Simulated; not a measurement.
# KP, PBE with spin-orbit coupling: a self-consistent calculation at fixed positions

Program: an electronic-structure code (development build), plane waves with its own PAW datasets. The cell is a known structure type with other elements put in, then strained and with its atoms displaced. It was generated, and needn't be a real material.

## Input

Lengths are in Å, energies in eV and positions fractional. Keys for the starting density, mixing and convergence are left out.

```yaml
crystal:
  lattice:
    - [0.050531, 2.7697, 2.847795]
    - [2.804591, 0.044021, 2.854305]
    - [2.761582, 2.733202, 0.087029]
  atoms:
    - { symbol: K, position: [0.072958, 0.043974, 0.993236] }
    - { symbol: P, position: [0.513789, 0.523402, 0.489395] }
kpoints:
  mp_grid: { grid: [6, 6, 6], shift: [0.5, 0.0, 0.5] }
magnetization:
  noncollinear: true
  spin_orbit: true
scf:
  occupations: { method: methfessel_paxton, width: 0.1125 }
hamiltonian:
  pseudopotentials: { kind: paw_fr }
  xc: pbe
basis:
  ecutwfc: 420
```

## Result

- Free energy: -2290.3069 eV per cell, -1145.1535 eV per atom (its zero depends on the PAW datasets)
- Energy extrapolated to zero smearing: -2290.3076 eV per cell
- Valence electrons: 14
- k-points at the start of the run: 108
- Spin: spinor wavefunctions, with every site's spin moment under 0.01 μB

Electrons near each atom are the smooth valence density's integral over a sphere (radii in Å: K 1.40, P 1.39). The spheres may overlap, only waves up to 11 Å⁻¹ are summed, and the values aren't ionic charges.

| Atom | Electrons |
|---|---|
| K 1 | 8.19 |
| P 2 | 4.23 |

Long-wave Fourier components of the smooth valence density, as its integral over the cell times exp(-iG·r), in electrons:

| h k l | d, Å | Re | Im |
|---|---|---|---|
| 1 1 1 | 3.261 | 2.15 | -3.12 |
| 0 1 0 | 3.193 | 3.16 | -1.16 |
| 1 0 0 | 3.184 | 2.80 | -2.18 |
| 0 0 1 | 3.128 | 3.32 | 0.10 |
| 1 1 0 | 2.805 | 4.97 | -3.48 |
| 0 1 1 | 2.757 | 5.92 | -1.17 |
| 1 0 1 | 2.729 | 5.60 | -1.85 |
| 1 2 1 | 2.000 | 1.95 | -2.51 |
| 2 1 1 | 1.985 | 1.46 | -2.72 |
| 1 1 2 | 1.941 | 2.46 | -1.69 |
| 1 -1 0 | 1.937 | 2.97 | -0.48 |
| 1 0 -1 | 1.934 | 2.67 | -1.36 |
| 0 1 -1 | 1.928 | 2.86 | -0.92 |
| 2 2 1 | 1.715 | 0.32 | -2.12 |

A later search on this cell and these settings reached a state 66 meV per atom lower, so the state above isn't the ground state.
